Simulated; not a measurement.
# Sb2S2Ho2, PBE: a self-consistent calculation at fixed positions

Program: an electronic-structure code (development build), plane waves with its own PAW datasets. The cell is a known structure type with other elements put in, then strained and with its atoms displaced. It was generated, and needn't be a real material.

## Input

Lengths are in Å, energies in eV and positions fractional. Keys for the starting density, mixing and convergence are left out.

```yaml
crystal:
  lattice:
    - [4.144752, 0.04763, -0.018188]
    - [0.04763, 4.155496, 0.00619]
    - [-0.032943, 0.011212, 7.550389]
  atoms:
    - { symbol: Sb, position: [0.735564, 0.25413, 0.993851] }
    - { symbol: Sb, position: [0.248389, 0.795095, 0.988592] }
    - { symbol: S, position: [0.242688, 0.242466, 0.636244] }
    - { symbol: S, position: [0.739953, 0.746378, 0.369391] }
    - { symbol: Ho, position: [0.243292, 0.278143, 0.234215] }
    - { symbol: Ho, position: [0.732588, 0.747197, 0.775676] }
kpoints:
  mp_grid: { grid: [4, 4, 3], shift: [0.5, 0.0, 0.0] }
magnetization:
  spin_polarized: false
scf:
  occupations: { method: fermi_dirac }
  lower_state_search: "off"
hamiltonian:
  pseudopotentials: { kind: paw }
  xc: pbe
basis:
  ecutwfc: 420
```

## Result

- Free energy: -37408.3401 eV per cell, -6234.7234 eV per atom (its zero depends on the PAW datasets)
- Energy extrapolated to zero smearing: -37407.7769 eV per cell
- Valence electrons: 84
- k-points at the start of the run: 24
- Spin: not polarised

Electrons near each atom are the smooth valence density's integral over a sphere (radii in Å: Sb 1.40, S 1.32, Ho 1.40). The spheres may overlap, only waves up to 11 Å⁻¹ are summed, and the values aren't ionic charges.

| Atom | Electrons |
|---|---|
| Sb 1 | 13.60 |
| Sb 2 | 13.59 |
| S 3 | 5.14 |
| S 4 | 5.15 |
| Ho 5 | 19.16 |
| Ho 6 | 19.36 |

Long-wave Fourier components of the smooth valence density, as its integral over the cell times exp(-iG·r), in electrons:

| h k l | d, Å | Re | Im |
|---|---|---|---|
| 0 0 1 | 7.550 | 24.9 | 1.47 |
| 0 1 0 | 4.155 | -0.24 | -0.14 |
| 1 0 0 | 4.144 | -2.06 | -0.07 |
| 0 0 2 | 3.775 | -9.91 | 4.23 |
| 1 0 -1 | 3.646 | 23.6 | 2.87 |
| 0 1 1 | 3.645 | -22.9 | 3.24 |
| 0 1 -1 | 3.635 | 27.3 | -2.32 |
| 1 0 1 | 3.619 | -25.5 | -1.21 |
| 1 1 0 | 2.968 | -14.5 | -2.18 |
| 1 -1 0 | 2.901 | 14.1 | 0.67 |
| 1 0 -2 | 2.803 | 11.0 | 1.55 |
| 0 1 2 | 2.798 | -7.38 | 0.51 |
| 0 1 -2 | 2.790 | 16.4 | -0.52 |
| 1 0 2 | 2.779 | -10.6 | -0.20 |

This state isn't known to be the ground state.
